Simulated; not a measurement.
# Sb2Be2H2, r2SCAN: a self-consistent calculation at fixed positions

Program: an electronic-structure code (development build), plane waves with its own PAW datasets. The cell is a known structure type with other elements put in, at an estimated volume. It was generated, and needn't be a real material.

## Input

Lengths are in Å, energies in eV and positions fractional. Keys for the starting density, mixing and convergence are left out.

```yaml
crystal:
  lattice:
    - [3.715996, 0.0, 0.0]
    - [-1.857998, 3.218147, 0.0]
    - [0.0, 0.0, 8.357404]
  atoms:
    - { symbol: Sb, position: [0.3333, 0.6667, 0.25] }
    - { symbol: Sb, position: [0.6666, 0.3333, 0.75] }
    - { symbol: Be, position: [0.3333, 0.6667, 0.75] }
    - { symbol: Be, position: [0.6666, 0.3333, 0.25] }
    - { symbol: H, position: [0.0, 0.0, 0.0] }
    - { symbol: H, position: [0.0, 0.0, 0.5] }
kpoints:
  mp_grid: { grid: [6, 6, 2], shift: [0.0, 0.0, 0.0] }
magnetization:
  spin_polarized: false
scf:
  occupations: { method: fermi_dirac, width: 0.0963 }
  lower_state_search: "off"
hamiltonian:
  pseudopotentials: { kind: paw }
  xc: r2scan
basis:
  ecutwfc: 500
```

## Result

- Free energy: -13209.2183 eV per cell, -2201.5364 eV per atom (its zero depends on the PAW datasets)
- Energy extrapolated to zero smearing: -13209.1662 eV per cell
- Valence electrons: 36
- k-points at the start of the run: 26
- Spin: not polarised

Electrons near each atom are the smooth valence density's integral over a sphere (radii in Å: Sb 1.40, Be 1.31, H 0.66). The spheres may overlap, only waves up to 11 Å⁻¹ are summed, and the values aren't ionic charges.

| Atom | Electrons |
|---|---|
| Sb 1 | 13.41 |
| Sb 2 | 13.41 |
| Be 3 | 2.52 |
| Be 4 | 2.52 |
| H 5 | 0.46 |
| H 6 | 0.46 |

Long-wave Fourier components of the smooth valence density, as its integral over the cell times exp(-iG·r), in electrons:

| h k l | d, Å | Re | Im |
|---|---|---|---|
| 0 0 2 | 4.179 | -22.9 | 0.00 |
| 0 1 0 | 3.218 | -8.61 | 0.00 |
| 1 0 0 | 3.218 | -8.62 | 0.00 |
| 1 -1 0 | 3.218 | -8.62 | 0.00 |
| 0 1 1 | 3.003 | 14.3 | 0.00 |
| 0 1 -1 | 3.003 | -14.3 | 0.00 |
| 1 0 1 | 3.003 | -14.3 | 0.00 |
| 1 0 -1 | 3.003 | 14.3 | 0.00 |
| 1 -1 1 | 3.003 | 14.3 | 0.00 |
| 1 -1 -1 | 3.003 | -14.3 | 0.00 |
| 0 1 2 | 2.550 | 9.11 | 0.00 |
| 0 1 -2 | 2.550 | 9.11 | 0.00 |
| 1 0 2 | 2.550 | 9.11 | 0.00 |
| 1 0 -2 | 2.550 | 9.11 | 0.00 |

This state isn't known to be the ground state.
